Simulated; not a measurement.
# O3PbTi, a composed functional: a self-consistent calculation at fixed positions

Program: an electronic-structure code (development build), plane waves with its own PAW datasets. The cell matches entry 1521255 of the Crystallography Open Database, at 1.000 times its volume per atom.

## Input

Lengths are in Å, energies in eV and positions fractional. Keys for the starting density, mixing and convergence are left out.

```yaml
crystal:
  lattice:
    - [3.9039, 0.0, 0.0]
    - [0.0, 3.9039, 0.0]
    - [0.0, 0.0, 4.1348]
  atoms:
    - { symbol: O, position: [0.5, 0.0, 0.613] }
    - { symbol: O, position: [0.0, 0.5, 0.613] }
    - { symbol: O, position: [0.5, 0.5, 0.1339] }
    - { symbol: Pb, position: [0.0, 0.0, 0.0] }
    - { symbol: Ti, position: [0.5, 0.5, 0.5281] }
kpoints:
  mp_grid: { grid: [3, 3, 3], shift: [0, 0, 0] }
magnetization:
  spin_polarized: false
scf:
  occupations: { method: gaussian, width: 0.0142 }
hamiltonian:
  pseudopotentials: { kind: paw }
  xc:
    exchange: pbe
    correlation: pbe
    exx: { coeff: 0.134, omega: 0.316 }
basis:
  ecutwfc: 420
```

## Result

The hybrid ran on the mesh above. Its free energy and density were then corrected to a 5×5×4 mesh, by adding the change that a PBE run showed between the two meshes.

- Free energy: -16113.4298 eV per cell, -3222.6860 eV per atom (its zero depends on the PAW datasets)
- Valence electrons: 44
- k-points at the start of the run: 6
- Spin: not polarised

Electrons near each atom are the smooth valence density's integral over a sphere (radii in Å: O 0.95, Pb 1.40, Ti 1.40). The spheres may overlap, only waves up to 11 Å⁻¹ are summed, and the values aren't ionic charges.

| Atom | Electrons |
|---|---|
| O 1 | 5.73 |
| O 2 | 5.73 |
| O 3 | 5.83 |
| Pb 4 | 11.82 |
| Ti 5 | 12.50 |

Long-wave Fourier components of the smooth valence density, as its integral over the cell times exp(-iG·r), in electrons:

| h k l | d, Å | Re | Im |
|---|---|---|---|
| 0 0 1 | 4.135 | -3.51 | 4.42 |
| 0 1 0 | 3.904 | -4.33 | 0.00 |
| 1 0 0 | 3.904 | -4.33 | 0.00 |
| 0 1 1 | 2.839 | 10.9 | 2.03 |
| 0 1 -1 | 2.839 | 10.9 | -2.03 |
| 1 0 1 | 2.839 | 10.9 | 2.03 |
| 1 0 -1 | 2.839 | 10.9 | -2.03 |
| 1 1 0 | 2.760 | 9.23 | 0.00 |
| 1 -1 0 | 2.760 | 9.23 | 0.00 |
| 1 1 1 | 2.296 | 7.72 | -6.49 |
| 1 1 -1 | 2.296 | 7.72 | 6.49 |
| 1 -1 1 | 2.296 | 7.72 | -6.49 |
| 1 -1 -1 | 2.296 | 7.72 | 6.49 |
| 0 0 2 | 2.067 | 9.74 | -11.2 |

This state isn't known to be the ground state.
